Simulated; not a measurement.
# Cu3SbSe4, r2SCAN: a self-consistent calculation at fixed positions

Program: an electronic-structure code (development build), plane waves with its own PAW datasets. The cell is strained, with displaced atoms. It was generated, and needn't be a real material.

## Input

Lengths are in Å, energies in eV and positions fractional. Keys for the starting density, mixing and convergence are left out.

```yaml
crystal:
  lattice:
    - [0.000163, 5.779964, -0.038109]
    - [5.679711, 0.000163, 0.04328]
    - [2.796816, 2.928032, -5.692075]
  atoms:
    - { symbol: Cu, position: [0.483712, 0.505463, 0.005192] }
    - { symbol: Sb, position: [0.006328, 0.009732, 0.991304] }
    - { symbol: Se, position: [0.607645, 0.609592, 0.265023] }
    - { symbol: Se, position: [0.378262, 0.872921, 0.74091] }
    - { symbol: Se, position: [0.127899, 0.129791, 0.258059] }
    - { symbol: Se, position: [0.87528, 0.392223, 0.727301] }
    - { symbol: Cu, position: [0.742639, 0.255388, 0.495026] }
    - { symbol: Cu, position: [0.241012, 0.75726, 0.503853] }
kpoints:
  mp_grid: { grid: [4, 4, 3], shift: [0.5, 0.0, 0.0] }
magnetization:
  spin_polarized: false
scf:
  occupations: { method: gaussian, width: 0.0412 }
  lower_state_search: "off"
hamiltonian:
  pseudopotentials: { kind: paw }
  xc: r2scan
basis:
  ecutwfc: 500
```

## Result

- Free energy: -48307.0344 eV per cell, -6038.3793 eV per atom (its zero depends on the PAW datasets)
- Energy extrapolated to zero smearing: -48307.0340 eV per cell
- Valence electrons: 136
- k-points at the start of the run: 24
- Spin: not polarised

Electrons near each atom are the smooth valence density's integral over a sphere (radii in Å: Cu 1.40, Sb 1.40, Se 1.40). The spheres may overlap, only waves up to 11 Å⁻¹ are summed, and the values aren't ionic charges.

| Atom | Electrons |
|---|---|
| Cu 1 | 18.46 |
| Sb 2 | 13.07 |
| Se 3 | 15.07 |
| Se 4 | 15.15 |
| Se 5 | 15.11 |
| Se 6 | 15.09 |
| Cu 7 | 18.54 |
| Cu 8 | 18.54 |

Long-wave Fourier components of the smooth valence density, as the integral over the cell of the density times exp(-iG·r), in electrons:

| h k l | d, Å | Re | Im |
|---|---|---|---|
| 0 0 1 | 5.694 | -9.89 | -0.12 |
| 1 0 1 | 5.182 | -6.08 | -1.23 |
| 1 0 0 | 5.126 | -6.29 | -3.32 |
| 0 1 0 | 5.113 | -7.33 | -0.19 |
| 0 1 1 | 5.052 | -7.42 | 1.58 |
| 1 1 1 | 4.051 | -5.52 | 0.48 |
| 1 -1 0 | 4.050 | -5.57 | -1.14 |
| 1 -1 1 | 3.332 | 56.7 | -40.8 |
| 1 1 0 | 3.303 | 55.3 | -45.4 |
| 1 1 2 | 3.299 | 53.2 | 46.4 |
| 1 -1 -1 | 3.270 | 53.9 | 50.6 |
| 1 0 2 | 3.192 | -5.28 | -0.92 |
| 0 1 -1 | 3.178 | -1.91 | -0.89 |
| 1 0 -1 | 3.154 | -5.85 | -4.57 |

This state isn't known to be the ground state.
